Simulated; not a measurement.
# Li8F7N, PBE: a self-consistent calculation at fixed positions

Program: an electronic-structure code (development build), plane waves with its own PAW datasets. The cell is a crystal's, with a point defect. It was generated, and needn't be a real material.

## Input

Lengths are in Å, energies in eV and positions fractional. Keys for the starting density, mixing and convergence are left out.

```yaml
crystal:
  lattice:
    - [0.0, 4.0860242, 4.0860242]
    - [4.0860242, 0.0, 4.0860242]
    - [4.0860242, 4.0860242, 0.0]
  atoms:
    - { symbol: Li, position: [0.0, 0.0, 0.0] }
    - { symbol: Li, position: [0.011455108, 0.011455108, 0.488544892] }
    - { symbol: Li, position: [0.011455108, 0.488544892, 0.011455108] }
    - { symbol: Li, position: [0.011455108, 0.488544892, 0.488544892] }
    - { symbol: Li, position: [0.488544892, 0.011455108, 0.011455108] }
    - { symbol: Li, position: [0.488544892, 0.011455108, 0.488544892] }
    - { symbol: Li, position: [0.488544892, 0.488544892, 0.011455108] }
    - { symbol: Li, position: [0.5, 0.5, 0.5] }
    - { symbol: F, position: [0.25, 0.25, 0.25] }
    - { symbol: F, position: [0.25, 0.25, 0.75] }
    - { symbol: F, position: [0.25, 0.75, 0.25] }
    - { symbol: F, position: [0.25, 0.75, 0.75] }
    - { symbol: F, position: [0.75, 0.25, 0.25] }
    - { symbol: F, position: [0.75, 0.25, 0.75] }
    - { symbol: F, position: [0.75, 0.75, 0.25] }
    - { symbol: "N", position: [0.75, 0.75, 0.75], spin: 2.0 }
kpoints:
  mp_grid: { grid: [4, 4, 4], shift: [0.0, 0.0, 0.0] }
magnetization:
  spin_polarized: true
scf:
  occupations: { method: fermi_dirac, width: 0.0179 }
hamiltonian:
  pseudopotentials: { kind: paw }
  xc: pbe
basis:
  ecutwfc: 420
```

## Result

- Free energy: -7698.7209 eV per cell, -481.1701 eV per atom (its zero depends on the PAW datasets)
- Energy extrapolated to zero smearing: -7698.7206 eV per cell
- Valence electrons: 78
- k-points at the start of the run: 36 (the crystal's symmetry wasn't imposed)
- Spin: collinear
- Total spin moment of the cell: about 2.0 μB

Electrons near each atom are the smooth valence density's integral over a sphere (radii in Å: Li 1.40, F 0.96, N 1.02). The spheres may overlap, only waves up to 11 Å⁻¹ are summed, and the values aren't ionic charges. The spin moments are the program's own, from other spheres that don't overlap.

| Atom | Electrons | Spin moment, μB |
|---|---|---|
| Li 1 | 3.44 | 0.00 |
| Li 2 | 3.58 | 0.00 |
| Li 3 | 3.52 | 0.01 |
| Li 4 | 3.52 | 0.01 |
| Li 5 | 3.52 | 0.01 |
| Li 6 | 3.52 | 0.01 |
| Li 7 | 3.58 | 0.00 |
| Li 8 | 3.44 | 0.00 |
| F 9 | 6.77 | 0.00 |
| F 10 | 6.74 | 0.03 |
| F 11 | 6.74 | 0.02 |
| F 12 | 6.74 | 0.02 |
| F 13 | 6.74 | 0.02 |
| F 14 | 6.74 | 0.02 |
| F 15 | 6.74 | 0.03 |
| N 16 | 4.47 | 1.39 |

Long-wave Fourier components of the smooth valence density, as its integral over the cell times exp(-iG·r), in electrons:

| h k l | d, Å | Re | Im |
|---|---|---|---|
| 0 0 1 | 4.718 | 0.00 | -3.01 |
| 0 1 0 | 4.718 | 0.00 | -3.01 |
| 1 0 0 | 4.718 | 0.00 | -3.01 |
| 1 1 1 | 4.718 | 0.00 | 3.01 |
| 0 1 1 | 4.086 | 2.00 | 0.00 |
| 1 0 1 | 4.086 | 2.00 | 0.00 |
| 1 1 0 | 4.086 | 2.25 | 0.00 |
| 0 1 -1 | 2.889 | -2.14 | 0.00 |
| 1 0 -1 | 2.889 | -2.14 | 0.00 |
| 1 1 2 | 2.889 | -1.97 | 0.00 |
| 1 2 1 | 2.889 | -2.15 | 0.00 |
| 1 -1 0 | 2.889 | -1.97 | 0.00 |
| 2 1 1 | 2.889 | -2.15 | 0.00 |
| 0 1 2 | 2.464 | 0.00 | 1.82 |

This state isn't known to be the ground state.
